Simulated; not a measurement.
# O6B2Bi6, PBE: a self-consistent calculation at fixed positions

Program: an electronic-structure code (development build), plane waves with its own PAW datasets. The cell is a known structure type with other elements put in, then strained and with its atoms displaced. It was generated, and needn't be a real material.

## Input

Lengths are in Å, energies in eV and positions fractional. Keys for the starting density, mixing and convergence are left out.

```yaml
crystal:
  lattice:
    - [9.326162, -0.001053, -0.002069]
    - [-4.663993, 8.086368, 0.003174]
    - [-0.000842, 0.001006, 3.800698]
  atoms:
    - { symbol: O, position: [0.564994, 0.153929, 0.240182] }
    - { symbol: O, position: [0.4012, 0.570406, 0.748581] }
    - { symbol: O, position: [0.836758, 0.408232, 0.240706] }
    - { symbol: O, position: [0.436161, 0.838697, 0.774139] }
    - { symbol: O, position: [0.591414, 0.431994, 0.259351] }
    - { symbol: O, position: [0.155415, 0.592254, 0.73843] }
    - { symbol: B, position: [0.660005, 0.33097, 0.252533] }
    - { symbol: B, position: [0.317221, 0.658227, 0.738338] }
    - { symbol: Bi, position: [0.296911, 0.358184, 0.261369] }
    - { symbol: Bi, position: [0.937388, 0.288575, 0.726854] }
    - { symbol: Bi, position: [0.647462, 0.953582, 0.245532] }
    - { symbol: Bi, position: [0.706583, 0.649615, 0.769872] }
    - { symbol: Bi, position: [0.052891, 0.704998, 0.239755] }
    - { symbol: Bi, position: [0.342713, 0.045626, 0.781534] }
kpoints:
  mp_grid: { grid: [3, 3, 5], shift: [0.0, 0.5, 0.5] }
magnetization:
  spin_polarized: false
scf:
  occupations: { method: fermi_dirac }
  lower_state_search: "off"
hamiltonian:
  pseudopotentials: { kind: paw }
  xc: pbe
basis:
  ecutwfc: 420
```

## Result

- Free energy: -78093.6685 eV per cell, -5578.1192 eV per atom (its zero depends on the PAW datasets)
- Energy extrapolated to zero smearing: -78093.5894 eV per cell
- Valence electrons: 132
- k-points at the start of the run: 23
- Spin: not polarised

Electrons near each atom are the smooth valence density's integral over a sphere (radii in Å: O 0.95, B 1.15, Bi 1.40). The spheres may overlap, only waves up to 11 Å⁻¹ are summed, and the values aren't ionic charges.

| Atom | Electrons |
|---|---|
| O 1 | 5.77 |
| O 2 | 5.79 |
| O 3 | 5.75 |
| O 4 | 5.71 |
| O 5 | 5.80 |
| O 6 | 5.87 |
| B 7 | 4.86 |
| B 8 | 5.15 |
| Bi 9 | 12.59 |
| Bi 10 | 12.61 |
| Bi 11 | 12.61 |
| Bi 12 | 12.60 |
| Bi 13 | 12.61 |
| Bi 14 | 12.62 |

Long-wave Fourier components of the smooth valence density, as its integral over the cell times exp(-iG·r), in electrons:

| h k l | d, Å | Re | Im |
|---|---|---|---|
| 0 1 0 | 8.086 | -14.0 | 0.48 |
| 1 -1 0 | 8.080 | -16.1 | 0.00 |
| 1 0 0 | 8.078 | -14.2 | 0.17 |
| 1 -2 0 | 4.668 | -20.2 | -0.36 |
| 1 1 0 | 4.667 | -15.5 | 0.49 |
| 2 -1 0 | 4.663 | -16.1 | -1.45 |
| 0 2 0 | 4.043 | -0.92 | -0.79 |
| 2 -2 0 | 4.040 | -3.54 | -0.95 |
| 2 0 0 | 4.039 | -4.29 | 0.57 |
| 0 0 1 | 3.801 | 2.43 | -0.32 |
| 0 1 1 | 3.440 | -8.99 | 3.16 |
| 1 -1 -1 | 3.440 | 10.7 | -3.63 |
| 1 0 -1 | 3.439 | -13.6 | -0.93 |
| 0 1 -1 | 3.439 | 14.6 | 2.54 |

This state isn't known to be the ground state.
